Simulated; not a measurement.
# La2Co2B3Se2, r2SCAN: a self-consistent calculation at fixed positions

Program: an electronic-structure code (development build), plane waves with its own PAW datasets. The cell is a known structure type with other elements put in, at an estimated volume. It was generated, and needn't be a real material.

## Input

Lengths are in Å, energies in eV and positions fractional. Keys for the starting density, mixing and convergence are left out.

```yaml
crystal:
  lattice:
    - [0.0, 4.012231, 0.0]
    - [4.012231, 0.0, 0.0]
    - [2.006115, 2.006115, -9.081849]
  atoms:
    - { symbol: La, position: [0.68344, 0.68344, 0.63312] }
    - { symbol: La, position: [0.31656, 0.31656, 0.36688] }
    - { symbol: Co, position: [0.0, 0.5, 0.0] }
    - { symbol: Co, position: [0.5, 0.0, 0.0] }
    - { symbol: B, position: [0.25, 0.75, 0.5] }
    - { symbol: B, position: [0.75, 0.25, 0.5] }
    - { symbol: B, position: [0.5, 0.5, 0.0] }
    - { symbol: Se, position: [0.09516, 0.09516, 0.80968] }
    - { symbol: Se, position: [0.90484, 0.90484, 0.19032] }
kpoints:
  mp_grid: { grid: [5, 5, 2], shift: [0.0, 0.0, 0.0] }
magnetization:
  spin_polarized: false
scf:
  occupations: { method: fermi_dirac }
  lower_state_search: "off"
hamiltonian:
  pseudopotentials: { kind: paw }
  xc: r2scan
basis:
  ecutwfc: 500
```

## Result

- Free energy: -34214.5157 eV per cell, -3801.6129 eV per atom (its zero depends on the PAW datasets)
- Energy extrapolated to zero smearing: -34214.4176 eV per cell
- Valence electrons: 97
- k-points at the start of the run: 18
- Spin: not polarised

Electrons near each atom are the smooth valence density's integral over a sphere (radii in Å: La 1.40, Co 1.39, B 1.15, Se 1.40). The spheres may overlap, only waves up to 11 Å⁻¹ are summed, and the values aren't ionic charges.

| Atom | Electrons |
|---|---|
| La 1 | 8.66 |
| La 2 | 8.66 |
| Co 3 | 16.78 |
| Co 4 | 16.78 |
| B 5 | 2.88 |
| B 6 | 2.88 |
| B 7 | 2.84 |
| Se 8 | 15.01 |
| Se 9 | 15.01 |

Long-wave Fourier components of the smooth valence density, as its integral over the cell times exp(-iG·r), in electrons:

| h k l | d, Å | Re | Im |
|---|---|---|---|
| 0 0 1 | 9.082 | 28.0 | 0.00 |
| 0 0 2 | 4.541 | 15.3 | 0.00 |
| 0 1 0 | 3.918 | 14.0 | 0.00 |
| 0 1 1 | 3.918 | 14.1 | 0.00 |
| 1 0 0 | 3.918 | 14.0 | 0.00 |
| 1 0 1 | 3.918 | 14.1 | 0.00 |
| 1 0 2 | 3.345 | 2.36 | 0.00 |
| 0 1 2 | 3.345 | 2.36 | 0.00 |
| 0 1 -1 | 3.345 | 2.36 | 0.00 |
| 1 0 -1 | 3.345 | 2.36 | 0.00 |
| 0 0 3 | 3.027 | 10.7 | 0.00 |
| 1 -1 0 | 2.837 | 2.33 | 0.00 |
| 1 1 1 | 2.837 | 2.33 | 0.00 |
| 1 1 0 | 2.708 | -17.4 | 0.00 |

This state isn't known to be the ground state.
